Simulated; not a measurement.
# NaRh2P2, PBE with spin-orbit coupling: a self-consistent calculation at fixed positions

Program: an electronic-structure code (development build), plane waves with its own PAW datasets. The cell is a known structure type with other elements put in, then strained and with its atoms displaced. It was generated, and needn't be a real material.

## Input

Lengths are in Å, energies in eV and positions fractional. Keys for the starting density, mixing and convergence are left out.

```yaml
crystal:
  lattice:
    - [0.010874, 3.715988, 0.003741]
    - [3.642854, 0.010874, -0.017772]
    - [1.856573, 1.857177, -6.121962]
  atoms:
    - { symbol: Na, position: [0.003705, 0.004014, 0.004419] }
    - { symbol: Rh, position: [0.761625, 0.241484, 0.504098], spin: 1, spin_axis: [0.27871, 0.2788, -0.91902] }
    - { symbol: Rh, position: [0.272987, 0.759531, 0.490703], spin: 1, spin_axis: [0.27871, 0.2788, -0.91902] }
    - { symbol: P, position: [0.362591, 0.370424, 0.273717] }
    - { symbol: P, position: [0.648746, 0.641963, 0.710883] }
kpoints:
  mp_grid: { grid: [5, 5, 3], shift: [0.5, 0.0, 0.0] }
magnetization:
  noncollinear: true
  spin_orbit: true
scf:
  occupations: { method: fermi_dirac, width: 0.0141 }
hamiltonian:
  pseudopotentials: { kind: paw_fr }
  xc: pbe
basis:
  ecutwfc: 420
```

## Result

- Free energy: -15809.8437 eV per cell, -3161.9687 eV per atom (its zero depends on the PAW datasets)
- Energy extrapolated to zero smearing: -15809.8425 eV per cell
- Valence electrons: 53
- k-points at the start of the run: 75
- Spin: spinor wavefunctions, with every site's spin moment under 0.01 μB

Electrons near each atom are the smooth valence density's integral over a sphere (radii in Å: Na 1.40, Rh 1.40, P 1.39). The spheres may overlap, only waves up to 11 Å⁻¹ are summed, and the values aren't ionic charges.

| Atom | Electrons |
|---|---|
| Na 1 | 8.23 |
| Rh 2 | 17.00 |
| Rh 3 | 16.99 |
| P 4 | 5.15 |
| P 5 | 5.31 |

Long-wave Fourier components of the smooth valence density, as its integral over the cell times exp(-iG·r), in electrons:

| h k l | d, Å | Re | Im |
|---|---|---|---|
| 0 0 1 | 6.115 | -23.5 | -0.79 |
| 1 0 0 | 3.558 | 3.17 | 0.05 |
| 1 0 1 | 3.553 | 3.76 | -0.38 |
| 0 1 1 | 3.500 | 3.76 | -0.41 |
| 0 1 0 | 3.482 | 5.27 | -0.06 |
| 0 0 2 | 3.057 | 24.8 | -0.01 |
| 1 0 -1 | 2.749 | 10.4 | -0.38 |
| 1 0 2 | 2.743 | 9.76 | -0.43 |
| 0 1 2 | 2.729 | 8.26 | -0.39 |
| 0 1 -1 | 2.703 | 6.71 | -0.15 |
| 1 1 1 | 2.609 | -9.95 | 1.26 |
| 1 -1 0 | 2.594 | -9.87 | 2.01 |
| 1 1 2 | 2.405 | 22.7 | -1.99 |
| 1 1 0 | 2.395 | 22.5 | -2.17 |

This state isn't known to be the ground state.
